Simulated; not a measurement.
# Br2F8Rb2, r2SCAN: a self-consistent calculation at fixed positions

Program: an electronic-structure code (development build), plane waves with its own PAW datasets. The cell is disordered. It was generated, and needn't be a real material.

## Input

Lengths are in Å, energies in eV and positions fractional. Keys for the starting density, mixing and convergence are left out.

```yaml
crystal:
  lattice:
    - [5.698989, -0.284872, -0.005991]
    - [-1.110654, 6.35331, 0.50823]
    - [0.369065, 0.06695, 6.708069]
  atoms:
    - { symbol: Br, position: [0.271088, 0.116159, 0.557926] }
    - { symbol: Br, position: [0.700338, 0.05399, 0.247257] }
    - { symbol: F, position: [0.584748, 0.002911, 0.857475] }
    - { symbol: F, position: [0.558197, 0.618517, 0.703454] }
    - { symbol: F, position: [0.540606, 0.881403, 0.559661] }
    - { symbol: F, position: [0.847742, 0.932193, 0.705048] }
    - { symbol: F, position: [0.146273, 0.829867, 0.927032] }
    - { symbol: F, position: [0.90666, 0.797341, 0.146386] }
    - { symbol: F, position: [0.550636, 0.669479, 0.284652] }
    - { symbol: F, position: [0.5894, 0.355147, 0.377478] }
    - { symbol: Rb, position: [0.052438, 0.58058, 0.526125] }
    - { symbol: Rb, position: [0.273232, 0.292449, 0.033465] }
kpoints:
  mp_grid: { grid: [3, 3, 3], shift: [0.5, 0.0, 0.5] }
magnetization:
  spin_polarized: false
scf:
  occupations: { method: fermi_dirac }
  lower_state_search: "off"
hamiltonian:
  pseudopotentials: { kind: paw }
  xc: r2scan
basis:
  ecutwfc: 500
```

## Result

- Free energy: -18603.4710 eV per cell, -1550.2892 eV per atom (its zero depends on the PAW datasets)
- Energy extrapolated to zero smearing: -18603.3107 eV per cell
- Valence electrons: 88
- k-points at the start of the run: 14
- Spin: not polarised

Electrons near each atom are the smooth valence density's integral over a sphere (radii in Å: Br 1.40, F 0.96, Rb 1.40). The spheres may overlap, only waves up to 11 Å⁻¹ are summed, and the values aren't ionic charges.

| Atom | Electrons |
|---|---|
| Br 1 | 5.74 |
| Br 2 | 5.64 |
| F 3 | 6.46 |
| F 4 | 6.50 |
| F 5 | 6.47 |
| F 6 | 6.45 |
| F 7 | 6.46 |
| F 8 | 6.46 |
| F 9 | 6.51 |
| F 10 | 6.53 |
| Rb 11 | 7.44 |
| Rb 12 | 7.44 |

Long-wave Fourier components of the smooth valence density, as its integral over the cell times exp(-iG·r), in electrons:

| h k l | d, Å | Re | Im |
|---|---|---|---|
| 0 0 1 | 6.680 | -7.29 | 3.06 |
| 0 1 0 | 6.283 | 11.7 | 15.6 |
| 1 0 0 | 5.551 | -13.6 | 7.35 |
| 0 1 1 | 4.805 | 1.38 | 8.76 |
| 1 -1 0 | 4.723 | 10.1 | 1.57 |
| 1 0 1 | 4.431 | 12.4 | -5.64 |
| 0 1 -1 | 4.378 | 13.1 | -10.2 |
| 1 0 -1 | 4.124 | 4.90 | -6.97 |
| 1 -1 -1 | 3.871 | 9.64 | -0.21 |
| 1 -1 1 | 3.842 | -1.21 | -6.75 |
| 1 1 0 | 3.760 | -6.59 | 10.7 |
| 1 1 1 | 3.434 | 3.55 | 4.89 |
| 0 0 2 | 3.340 | -1.63 | -2.95 |
| 0 2 0 | 3.142 | -0.68 | 5.64 |

This state isn't known to be the ground state.
